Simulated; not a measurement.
# Li4Se2, r2SCAN: a self-consistent calculation at fixed positions

Program: an electronic-structure code (development build), plane waves with its own PAW datasets. The cell is strained, with displaced atoms. It was generated, and needn't be a real material.

## Input

Lengths are in Å, energies in eV and positions fractional. Keys for the starting density, mixing and convergence are left out.

```yaml
crystal:
  lattice:
    - [-6.039628, 3.069262, 2.98088]
    - [3.031703, 0.003925, 3.000732]
    - [3.013508, 3.034529, 0.02212]
  atoms:
    - { symbol: Li, position: [0.102238, 0.392893, 0.351486] }
    - { symbol: Li, position: [0.626498, 0.887793, 0.899298] }
    - { symbol: Li, position: [0.355847, 0.108142, 0.121883] }
    - { symbol: Li, position: [0.837695, 0.617837, 0.601083] }
    - { symbol: Se, position: [0.998021, 0.944861, 0.048122] }
    - { symbol: Se, position: [0.475611, 0.511393, 0.489465] }
kpoints:
  mp_grid: { grid: [3, 5, 5], shift: [0.0, 0.0, 0.0] }
magnetization:
  spin_polarized: false
scf:
  occupations: { method: fermi_dirac }
  lower_state_search: "off"
hamiltonian:
  pseudopotentials: { kind: paw }
  xc: r2scan
basis:
  ecutwfc: 500
```

## Result

- Free energy: -11785.0638 eV per cell, -1964.1773 eV per atom (its zero depends on the PAW datasets)
- Energy extrapolated to zero smearing: -11785.0638 eV per cell
- Valence electrons: 44
- k-points at the start of the run: 38
- Spin: not polarised

Electrons near each atom are the smooth valence density's integral over a sphere (radii in Å: Li 1.40, Se 1.40). The spheres may overlap, only waves up to 11 Å⁻¹ are summed, and the values aren't ionic charges.

| Atom | Electrons |
|---|---|
| Li 1 | 2.86 |
| Li 2 | 2.69 |
| Li 3 | 2.81 |
| Li 4 | 2.72 |
| Se 5 | 15.19 |
| Se 6 | 15.17 |

Long-wave Fourier components of the smooth valence density, as its integral over the cell times exp(-iG·r), in electrons:

| h k l | d, Å | Re | Im |
|---|---|---|---|
| 1 0 0 | 6.982 | 0.19 | -1.64 |
| 1 -1 -1 | 3.647 | -0.09 | -2.26 |
| 0 0 1 | 3.646 | -0.28 | -5.15 |
| 0 1 0 | 3.616 | -0.66 | 5.24 |
| 0 1 1 | 3.496 | 25.1 | 0.46 |
| 2 0 0 | 3.491 | 22.7 | 3.73 |
| 1 -1 0 | 3.490 | 22.9 | -1.32 |
| 1 0 -1 | 3.462 | 23.4 | 4.76 |
| 1 0 1 | 3.042 | 14.3 | -1.96 |
| 2 -1 -1 | 3.021 | 14.3 | 1.60 |
| 1 1 0 | 2.990 | 13.9 | 3.93 |
| 2 -1 0 | 2.786 | -0.06 | -6.33 |
| 1 1 1 | 2.779 | -0.27 | -0.08 |
| 2 0 -1 | 2.745 | -0.17 | 1.06 |

This state isn't known to be the ground state.
